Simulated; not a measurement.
# SiN, r2SCAN: a self-consistent calculation at fixed positions

Program: an electronic-structure code (development build), plane waves with its own PAW datasets. The system is an isolated atom, molecule or cluster in a periodic box.

## Input

Lengths are in Å, energies in eV and positions fractional. Keys for the starting density, mixing and convergence are left out.

```yaml
crystal:
  lattice:
    - [9.152438, 0.0, 0.0]
    - [0.0, 9.445315, 0.0]
    - [0.0, 0.0, 8.370443]
  atoms:
    - { symbol: Si, position: [0.554867777, 0.554109252, 0.517563495], spin: 0.5 }
    - { symbol: "N", position: [0.445132223, 0.445890748, 0.482436505], spin: 0.5 }
kpoints:
  mp_grid: { grid: [1, 1, 1], shift: [0.0, 0.0, 0.0] }
magnetization:
  spin_polarized: true
scf:
  occupations: { method: gaussian, width: 0.0613 }
hamiltonian:
  pseudopotentials: { kind: paw }
  xc: r2scan
basis:
  ecutwfc: 500
```

## Result

- Free energy: -1018.7679 eV per cell, -509.3840 eV per atom (its zero depends on the PAW datasets)
- Energy extrapolated to zero smearing: -1018.7679 eV per cell
- Valence electrons: 9
- k-points at the start of the run: 1
- Spin: collinear
- Total spin moment of the cell: about 1.0 μB

Electrons near each atom are the smooth valence density's integral over a sphere (radii in Å: Si 1.40, N 1.02). The spheres may overlap, only waves up to 11 Å⁻¹ are summed, and the values aren't ionic charges. The spin moments are the program's own, from other spheres that don't overlap.

| Atom | Electrons | Spin moment, μB |
|---|---|---|
| Si 1 | 4.27 | 0.03 |
| N 2 | 4.80 | 0.48 |

Long-wave Fourier components of the smooth valence density, as its integral over the cell times exp(-iG·r), in electrons:

| h k l | d, Å | Re | Im |
|---|---|---|---|
| 0 1 0 | 9.445 | -7.83 | -0.63 |
| 1 0 0 | 9.152 | -7.78 | -0.64 |
| 0 0 1 | 8.370 | -8.07 | -0.21 |
| 1 1 0 | 6.573 | 5.97 | 1.34 |
| 1 -1 0 | 6.573 | 7.62 | 0.01 |
| 0 1 1 | 6.264 | 6.78 | 0.89 |
| 0 1 -1 | 6.264 | 7.31 | 0.45 |
| 1 0 1 | 6.177 | 6.73 | 0.90 |
| 1 0 -1 | 6.177 | 7.27 | 0.46 |
| 1 1 1 | 5.170 | -4.93 | -1.61 |
| 1 1 -1 | 5.170 | -5.85 | -1.17 |
| 1 -1 1 | 5.170 | -6.87 | -0.24 |
| 1 -1 -1 | 5.170 | -6.88 | 0.22 |
| 0 2 0 | 4.723 | 5.18 | 1.40 |

This state isn't known to be the ground state.
